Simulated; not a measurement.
# Yb2Ni2Al4, PBE: a self-consistent calculation at fixed positions

Program: an electronic-structure code (development build), plane waves with its own PAW datasets. The cell is strained, with displaced atoms. It was generated, and needn't be a real material.

## Input

Lengths are in Å, energies in eV and positions fractional. Keys for the starting density, mixing and convergence are left out.

```yaml
crystal:
  lattice:
    - [4.048109, 0.00706, 0.023041]
    - [2.015414, -4.980925, 0.068382]
    - [-0.038917, 0.078476, -6.717133]
  atoms:
    - { symbol: Yb, position: [0.436508, 0.123236, 0.743885] }
    - { symbol: Yb, position: [0.567314, 0.872733, 0.255235] }
    - { symbol: Ni, position: [0.723221, 0.573475, 0.742504] }
    - { symbol: Ni, position: [0.2907, 0.430509, 0.249515] }
    - { symbol: Al, position: [0.146387, 0.694172, 0.949069] }
    - { symbol: Al, position: [0.842054, 0.300302, 0.453229] }
    - { symbol: Al, position: [0.858923, 0.297922, 0.052696] }
    - { symbol: Al, position: [0.150682, 0.701862, 0.554595] }
kpoints:
  mp_grid: { grid: [5, 4, 3], shift: [0.5, 0.5, 0.0] }
magnetization:
  spin_polarized: false
scf:
  occupations: { method: fermi_dirac }
  lower_state_search: "off"
hamiltonian:
  pseudopotentials: { kind: paw }
  xc: pbe
basis:
  ecutwfc: 420
```

## Result

- Free energy: -41423.7003 eV per cell, -5177.9625 eV per atom (its zero depends on the PAW datasets)
- Energy extrapolated to zero smearing: -41423.5242 eV per cell
- Valence electrons: 96
- k-points at the start of the run: 30
- Spin: not polarised

Electrons near each atom are the smooth valence density's integral over a sphere (radii in Å: Yb 1.40, Ni 1.38, Al 1.40). The spheres may overlap, only waves up to 11 Å⁻¹ are summed, and the values aren't ionic charges.

| Atom | Electrons |
|---|---|
| Yb 1 | 22.16 |
| Yb 2 | 22.14 |
| Ni 3 | 17.94 |
| Ni 4 | 17.91 |
| Al 5 | 2.28 |
| Al 6 | 2.31 |
| Al 7 | 2.26 |
| Al 8 | 2.33 |

Long-wave Fourier components of the smooth valence density, as its integral over the cell times exp(-iG·r), in electrons:

| h k l | d, Å | Re | Im |
|---|---|---|---|
| 0 0 1 | 6.715 | -2.32 | 0.06 |
| 0 1 0 | 4.983 | -2.45 | 0.71 |
| 0 1 -1 | 4.047 | -12.5 | -0.78 |
| 0 1 1 | 3.958 | 11.7 | 0.21 |
| 1 0 0 | 3.755 | -37.6 | 0.69 |
| 1 1 0 | 3.746 | -38.8 | 0.41 |
| 0 0 2 | 3.358 | -61.1 | -1.73 |
| 1 1 -1 | 3.299 | -13.0 | 2.22 |
| 1 0 -1 | 3.280 | 14.6 | -1.82 |
| 1 0 1 | 3.275 | -12.0 | 0.35 |
| 1 1 1 | 3.244 | 15.4 | -0.90 |
| 0 1 -2 | 2.815 | 2.21 | -1.64 |
| 0 1 2 | 2.755 | 0.15 | 0.47 |
| 1 -1 0 | 2.573 | 3.80 | -0.22 |

This state isn't known to be the ground state.
